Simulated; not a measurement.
# Mg2Ge2Rb, PBE with spin-orbit coupling: a self-consistent calculation at fixed positions

Program: an electronic-structure code (development build), plane waves with its own PAW datasets. The cell is a known structure type with other elements put in, at an estimated volume. It was generated, and needn't be a real material.

## Input

Lengths are in Å, energies in eV and positions fractional. Keys for the starting density, mixing and convergence are left out.

```yaml
crystal:
  lattice:
    - [0.0, 4.703622, 0.0]
    - [4.703622, 0.0, 0.0]
    - [2.351811, 2.351811, -5.705785]
  atoms:
    - { symbol: Mg, position: [0.75, 0.25, 0.5] }
    - { symbol: Mg, position: [0.25, 0.75, 0.5] }
    - { symbol: Ge, position: [0.386, 0.386, 0.228] }
    - { symbol: Ge, position: [0.614, 0.614, 0.772] }
    - { symbol: Rb, position: [0.0, 0.0, 0.0] }
kpoints:
  mp_grid: { grid: [4, 4, 3], shift: [0.0, 0.0, 0.0] }
magnetization:
  noncollinear: true
  spin_orbit: true
scf:
  occupations: { method: fermi_dirac, width: 0.019 }
hamiltonian:
  pseudopotentials: { kind: paw_fr }
  xc: pbe
basis:
  ecutwfc: 420
```

## Result

- Free energy: -15706.5221 eV per cell, -3141.3044 eV per atom (its zero depends on the PAW datasets)
- Energy extrapolated to zero smearing: -15706.5210 eV per cell
- Valence electrons: 57
- k-points at the start of the run: 17
- Spin: spinor wavefunctions, with every site's spin moment under 0.01 μB

Electrons near each atom are the smooth valence density's integral over a sphere (radii in Å: Mg 1.40, Ge 1.40, Rb 1.40). The spheres may overlap, only waves up to 11 Å⁻¹ are summed, and the values aren't ionic charges.

| Atom | Electrons |
|---|---|
| Mg 1 | 8.91 |
| Mg 2 | 8.91 |
| Ge 3 | 12.90 |
| Ge 4 | 12.90 |
| Rb 5 | 7.49 |

Long-wave Fourier components of the smooth valence density, as its integral over the cell times exp(-iG·r), in electrons:

| h k l | d, Å | Re | Im |
|---|---|---|---|
| 0 0 1 | 5.706 | -7.16 | 0.00 |
| 0 1 0 | 4.349 | -11.4 | 0.00 |
| 0 1 1 | 4.349 | -11.4 | 0.00 |
| 1 0 0 | 4.349 | -11.4 | 0.00 |
| 1 0 1 | 4.349 | -11.4 | 0.00 |
| 1 1 1 | 3.326 | 10.3 | 0.00 |
| 1 -1 0 | 3.326 | 10.3 | 0.00 |
| 0 1 2 | 2.958 | 14.7 | 0.00 |
| 0 1 -1 | 2.958 | 14.7 | 0.00 |
| 1 0 2 | 2.958 | 14.7 | 0.00 |
| 1 0 -1 | 2.958 | 14.7 | 0.00 |
| 1 1 0 | 2.873 | 20.4 | 0.00 |
| 1 1 2 | 2.873 | 20.4 | 0.00 |
| 1 -1 1 | 2.873 | 20.4 | 0.00 |

This state isn't known to be the ground state.
